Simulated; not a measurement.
# TaI, PBEsol: a self-consistent calculation at fixed positions

Program: an electronic-structure code (development build), plane waves with its own PAW datasets. The cell is a known structure type with other elements put in, at an estimated volume. It was generated, and needn't be a real material.

## Input

Lengths are in Å, energies in eV and positions fractional. Keys for the starting density, mixing and convergence are left out.

```yaml
crystal:
  lattice:
    - [0.0, 3.088068, 3.088068]
    - [3.088068, 0.0, 3.088068]
    - [3.088068, 3.088068, 0.0]
  atoms:
    - { symbol: Ta, position: [0.0, 0.0, 0.0] }
    - { symbol: I, position: [0.5, 0.5, 0.5] }
kpoints:
  mp_grid: { grid: [5, 5, 5], shift: [0.0, 0.0, 0.0] }
magnetization:
  spin_polarized: false
scf:
  occupations: { method: gaussian, width: 0.0171 }
  lower_state_search: "off"
hamiltonian:
  pseudopotentials: { kind: paw }
  xc: pbesol
basis:
  ecutwfc: 420
```

## Result

- Free energy: -17234.8902 eV per cell, -8617.4451 eV per atom (its zero depends on the PAW datasets)
- Energy extrapolated to zero smearing: -17234.8888 eV per cell
- Valence electrons: 30
- k-points at the start of the run: 10
- Spin: not polarised

Electrons near each atom are the smooth valence density's integral over a sphere (radii in Å: Ta 1.40, I 1.40). The spheres may overlap, only waves up to 11 Å⁻¹ are summed, and the values aren't ionic charges.

| Atom | Electrons |
|---|---|
| Ta 1 | 10.82 |
| I 2 | 15.03 |

Long-wave Fourier components of the smooth valence density, as its integral over the cell times exp(-iG·r), in electrons:

| h k l | d, Å | Re | Im |
|---|---|---|---|
| 0 0 1 | 3.566 | -3.70 | 0.00 |
| 0 1 0 | 3.566 | -3.70 | 0.00 |
| 1 0 0 | 3.566 | -3.70 | 0.00 |
| 1 1 1 | 3.566 | -3.70 | 0.00 |
| 0 1 1 | 3.088 | 16.9 | 0.00 |
| 1 0 1 | 3.088 | 16.9 | 0.00 |
| 1 1 0 | 3.088 | 16.9 | 0.00 |
| 1 2 1 | 2.184 | 11.4 | 0.00 |
| 2 1 1 | 2.184 | 11.4 | 0.00 |
| 0 1 -1 | 2.184 | 11.4 | 0.00 |
| 1 0 -1 | 2.184 | 11.4 | 0.00 |
| 1 1 2 | 2.184 | 11.4 | 0.00 |
| 1 -1 0 | 2.184 | 11.4 | 0.00 |
| 0 1 2 | 1.862 | -2.88 | 0.00 |

This state isn't known to be the ground state.
